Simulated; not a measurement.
# Er2Bi4Cl2O11SrV, a composed functional: a self-consistent calculation at fixed positions

Program: an electronic-structure code (development build), plane waves with its own PAW datasets. The cell is a stack of two films. It was generated, and needn't be a real material.

## Input

Lengths are in Å, energies in eV and positions fractional. Keys for the starting density, mixing and convergence are left out.

```yaml
crystal:
  lattice:
    - [4.014279, 0.030909, 0.008028]
    - [-0.030909, -3.937802, 0.036776]
    - [0.046358, -0.212368, 22.622748]
  atoms:
    - { symbol: Er, position: [0.379741, 0.361112, 0.243546], spin: -3.0 }
    - { symbol: Er, position: [0.37625, 0.379146, 0.646248], spin: 3.0 }
    - { symbol: Bi, position: [0.876365, 0.85948, 0.131852] }
    - { symbol: Bi, position: [0.85601, 0.861551, 0.53427] }
    - { symbol: Bi, position: [0.867154, 0.883598, 0.360928] }
    - { symbol: Bi, position: [0.860357, 0.872682, 0.758781] }
    - { symbol: Cl, position: [0.390532, 0.360134, 0.046478] }
    - { symbol: Cl, position: [0.374558, 0.369984, 0.440283] }
    - { symbol: O, position: [0.36995, 0.839827, 0.183877] }
    - { symbol: O, position: [0.354794, 0.863779, 0.577829] }
    - { symbol: O, position: [0.881028, 0.369648, 0.183137] }
    - { symbol: O, position: [0.884251, 0.362837, 0.583557] }
    - { symbol: O, position: [0.375236, 0.865058, 0.307338] }
    - { symbol: O, position: [0.369935, 0.851862, 0.704812] }
    - { symbol: O, position: [0.871453, 0.368701, 0.305532] }
    - { symbol: O, position: [0.884525, 0.379096, 0.711545] }
    - { symbol: Sr, position: [0.372702, 0.985318, 0.942993] }
    - { symbol: V, position: [0.861583, 0.478292, 0.855523], spin: 2.0 }
    - { symbol: O, position: [0.367313, 0.501243, 0.85825] }
    - { symbol: O, position: [0.860879, 0.493772, 0.946089] }
    - { symbol: O, position: [0.865012, 0.023039, 0.854175] }
kpoints:
  mp_grid: { grid: [5, 5, 1], shift: [0.5, 0.0, 0.5] }
magnetization:
  spin_polarized: true
scf:
  occupations: { method: fermi_dirac }
hamiltonian:
  pseudopotentials: { kind: paw }
  xc: { exchange: r2scan, correlation: pbe }
basis:
  ecutwfc: 500
```

## Result

- Free energy: -88742.8922 eV per cell, -4225.8520 eV per atom (its zero depends on the PAW datasets)
- Energy extrapolated to zero smearing: -88742.8424 eV per cell
- Valence electrons: 207
- k-points at the start of the run: 13
- Spin: collinear

Electrons near each atom are the smooth valence density's integral over a sphere (radii in Å: Er 1.40, Bi 1.40, Cl 1.28, O 0.95, Sr 1.40, V 1.40). The spheres may overlap, only waves up to 11 Å⁻¹ are summed, and the values aren't ionic charges. The spin moments are the program's own, from other spheres that don't overlap.

| Atom | Electrons | Spin moment, μB |
|---|---|---|
| Er 1 | 19.70 | -2.96 |
| Er 2 | 19.67 | 2.96 |
| Bi 3 | 12.55 | 0.00 |
| Bi 4 | 12.62 | 0.00 |
| Bi 5 | 12.52 | 0.00 |
| Bi 6 | 12.75 | 0.01 |
| Cl 7 | 6.25 | -0.01 |
| Cl 8 | 6.21 | 0.00 |
| O 9 | 5.70 | 0.00 |
| O 10 | 5.71 | 0.01 |
| O 11 | 5.70 | 0.00 |
| O 12 | 5.70 | 0.00 |
| O 13 | 5.66 | 0.00 |
| O 14 | 5.69 | 0.01 |
| O 15 | 5.66 | 0.00 |
| O 16 | 5.70 | 0.02 |
| Sr 17 | 7.98 | 0.00 |
| V 18 | 12.84 | 0.82 |
| O 19 | 5.66 | -0.07 |
| O 20 | 5.55 | -0.04 |
| O 21 | 5.79 | -0.04 |

Long-wave Fourier components of the smooth valence density, as its integral over the cell times exp(-iG·r), in electrons:

| h k l | d, Å | Re | Im |
|---|---|---|---|
| 0 0 1 | 22.620 | -7.95 | 6.81 |
| 0 0 2 | 11.310 | -36.0 | -9.36 |
| 0 0 3 | 7.540 | -1.53 | 32.0 |
| 0 0 4 | 5.655 | -14.7 | 1.80 |
| 0 0 5 | 4.524 | -5.39 | 1.75 |
| 1 0 0 | 4.014 | 1.31 | 5.79 |
| 1 0 1 | 3.955 | -4.30 | 12.2 |
| 1 0 -1 | 3.949 | 12.0 | -2.80 |
| 0 1 0 | 3.937 | -12.8 | -3.13 |
| 0 1 1 | 3.891 | -7.36 | -6.91 |
| 0 1 -1 | 3.866 | -2.62 | 4.88 |
| 1 0 2 | 3.788 | -12.4 | 18.7 |
| 1 0 -2 | 3.778 | 21.7 | -9.21 |
| 0 0 6 | 3.770 | 3.94 | -12.4 |

This state isn't known to be the ground state. An open f shell has many self-consistent states, and a run often ends in a higher one.
